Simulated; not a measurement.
# Cr2Se8P2, PBE: a self-consistent calculation at fixed positions

Program: an electronic-structure code (development build), plane waves with its own PAW datasets. The cell is a known structure type with other elements put in, then strained and with its atoms displaced. It was generated, and needn't be a real material.

## Input

Lengths are in Å, energies in eV and positions fractional. Keys for the starting density, mixing and convergence are left out.

```yaml
crystal:
  lattice:
    - [5.829886, 3.783944, -0.024683]
    - [5.959282, -3.97786, 0.067555]
    - [0.194241, 0.074438, -6.578453]
  atoms:
    - { symbol: Cr, position: [0.511617, 0.477513, 0.992597] }
    - { symbol: Se, position: [0.883411, 0.36673, 0.852019] }
    - { symbol: Se, position: [0.626534, 0.109258, 0.14234] }
    - { symbol: Se, position: [0.378739, 0.84918, 0.808071] }
    - { symbol: Se, position: [0.175215, 0.617025, 0.195297] }
    - { symbol: Se, position: [0.653237, 0.633758, 0.310317] }
    - { symbol: Se, position: [0.382418, 0.348538, 0.719724] }
    - { symbol: Cr, position: [0.010436, 0.981353, 0.009398] }
    - { symbol: P, position: [0.567333, 0.026887, 0.829731] }
    - { symbol: P, position: [0.959597, 0.454742, 0.175561] }
    - { symbol: Se, position: [0.128036, 0.137572, 0.309681] }
    - { symbol: Se, position: [0.859903, 0.872067, 0.721302] }
kpoints:
  mp_grid: { grid: [3, 3, 3], shift: [0.5, 0.0, 0.5] }
magnetization:
  spin_polarized: false
scf:
  occupations: { method: fermi_dirac }
  lower_state_search: "off"
hamiltonian:
  pseudopotentials: { kind: paw }
  xc: pbe
basis:
  ecutwfc: 420
```

## Result

- Free energy: -52019.4312 eV per cell, -4334.9526 eV per atom (its zero depends on the PAW datasets)
- Energy extrapolated to zero smearing: -52019.1686 eV per cell
- Valence electrons: 166
- k-points at the start of the run: 14
- Spin: not polarised

Electrons near each atom are the smooth valence density's integral over a sphere (radii in Å: Cr 1.40, Se 1.40, P 1.39). The spheres may overlap, only waves up to 11 Å⁻¹ are summed, and the values aren't ionic charges.

| Atom | Electrons |
|---|---|
| Cr 1 | 13.26 |
| Se 2 | 14.95 |
| Se 3 | 15.05 |
| Se 4 | 15.12 |
| Se 5 | 15.08 |
| Se 6 | 15.03 |
| Se 7 | 15.04 |
| Cr 8 | 13.14 |
| P 9 | 5.39 |
| P 10 | 4.90 |
| Se 11 | 14.96 |
| Se 12 | 15.31 |

Long-wave Fourier components of the smooth valence density, as its integral over the cell times exp(-iG·r), in electrons:

| h k l | d, Å | Re | Im |
|---|---|---|---|
| 0 1 0 | 6.581 | 0.75 | -2.18 |
| 0 0 1 | 6.578 | 40.7 | 1.51 |
| 1 0 0 | 6.380 | -2.80 | 2.70 |
| 1 1 0 | 5.890 | 14.8 | 1.44 |
| 0 1 -1 | 4.665 | 0.19 | -12.2 |
| 1 0 1 | 4.659 | -4.50 | -4.41 |
| 0 1 1 | 4.640 | 1.17 | 2.38 |
| 1 0 -1 | 4.505 | 1.27 | 12.9 |
| 1 1 1 | 4.447 | 15.8 | 6.53 |
| 1 1 -1 | 4.331 | 30.9 | 5.79 |
| 1 -1 0 | 3.878 | 17.1 | 3.40 |
| 1 2 0 | 3.552 | 0.02 | 8.93 |
| 2 1 0 | 3.457 | 2.91 | -15.6 |
| 1 -1 1 | 3.376 | -14.7 | 0.93 |

This state isn't known to be the ground state.
